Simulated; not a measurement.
# Pt8Ti, PBE: a self-consistent calculation at fixed positions

Program: an electronic-structure code (development build), plane waves with its own PAW datasets. The cell is strained, with displaced atoms. It was generated, and needn't be a real material.

## Input

Lengths are in Å, energies in eV and positions fractional. Keys for the starting density, mixing and convergence are left out.

```yaml
crystal:
  lattice:
    - [0.0271, -0.01693, 3.869941]
    - [4.223258, -4.17996, 1.981927]
    - [4.159424, 4.143225, -1.924125]
  atoms:
    - { symbol: Pt, position: [0.353743, 0.002146, 0.655402] }
    - { symbol: Pt, position: [0.322073, 0.33927, 0.010118] }
    - { symbol: Pt, position: [0.668648, 0.028709, 0.347474] }
    - { symbol: Pt, position: [0.679238, 0.682741, 0.001179] }
    - { symbol: Ti, position: [0.978222, 0.015198, 0.995395] }
    - { symbol: Pt, position: [0.011335, 0.329007, 0.316651] }
    - { symbol: Pt, position: [0.286435, 0.696119, 0.316205] }
    - { symbol: Pt, position: [0.991959, 0.685659, 0.668899] }
    - { symbol: Pt, position: [0.663493, 0.327494, 0.667726] }
kpoints:
  mp_grid: { grid: [5, 3, 3], shift: [0.5, 0.5, 0.5] }
magnetization:
  spin_polarized: false
scf:
  occupations: { method: fermi_dirac }
  lower_state_search: "off"
hamiltonian:
  pseudopotentials: { kind: paw }
  xc: pbe
basis:
  ecutwfc: 420
```

## Result

- Free energy: -102686.7646 eV per cell, -11409.6405 eV per atom (its zero depends on the PAW datasets)
- Energy extrapolated to zero smearing: -102686.6358 eV per cell
- Valence electrons: 156
- k-points at the start of the run: 23
- Spin: not polarised

Electrons near each atom are the smooth valence density's integral over a sphere (radii in Å: Pt 1.40, Ti 1.40). The spheres may overlap, only waves up to 11 Å⁻¹ are summed, and the values aren't ionic charges.

| Atom | Electrons |
|---|---|
| Pt 1 | 17.26 |
| Pt 2 | 17.19 |
| Pt 3 | 17.31 |
| Pt 4 | 17.16 |
| Ti 5 | 11.13 |
| Pt 6 | 17.20 |
| Pt 7 | 17.13 |
| Pt 8 | 17.08 |
| Pt 9 | 17.10 |

Long-wave Fourier components of the smooth valence density, as its integral over the cell times exp(-iG·r), in electrons:

| h k l | d, Å | Re | Im |
|---|---|---|---|
| 0 1 0 | 5.926 | 0.45 | -1.41 |
| 0 0 1 | 5.874 | -4.19 | -1.98 |
| 0 1 1 | 4.191 | -11.2 | 2.01 |
| 0 1 -1 | 4.153 | -6.87 | 0.15 |
| 1 1 0 | 3.532 | -5.48 | 6.13 |
| 1 1 -1 | 3.519 | -5.10 | -0.44 |
| 1 0 0 | 3.496 | -0.69 | 0.41 |
| 1 0 -1 | 3.495 | 3.53 | 4.29 |
| 0 2 0 | 2.963 | -11.7 | -0.43 |
| 0 0 2 | 2.937 | -4.65 | -3.41 |
| 1 2 0 | 2.717 | -1.28 | 0.03 |
| 1 2 -1 | 2.706 | -5.44 | 1.87 |
| 1 1 1 | 2.696 | -4.46 | -2.72 |
| 1 1 -2 | 2.679 | -5.59 | -1.57 |

This state isn't known to be the ground state.
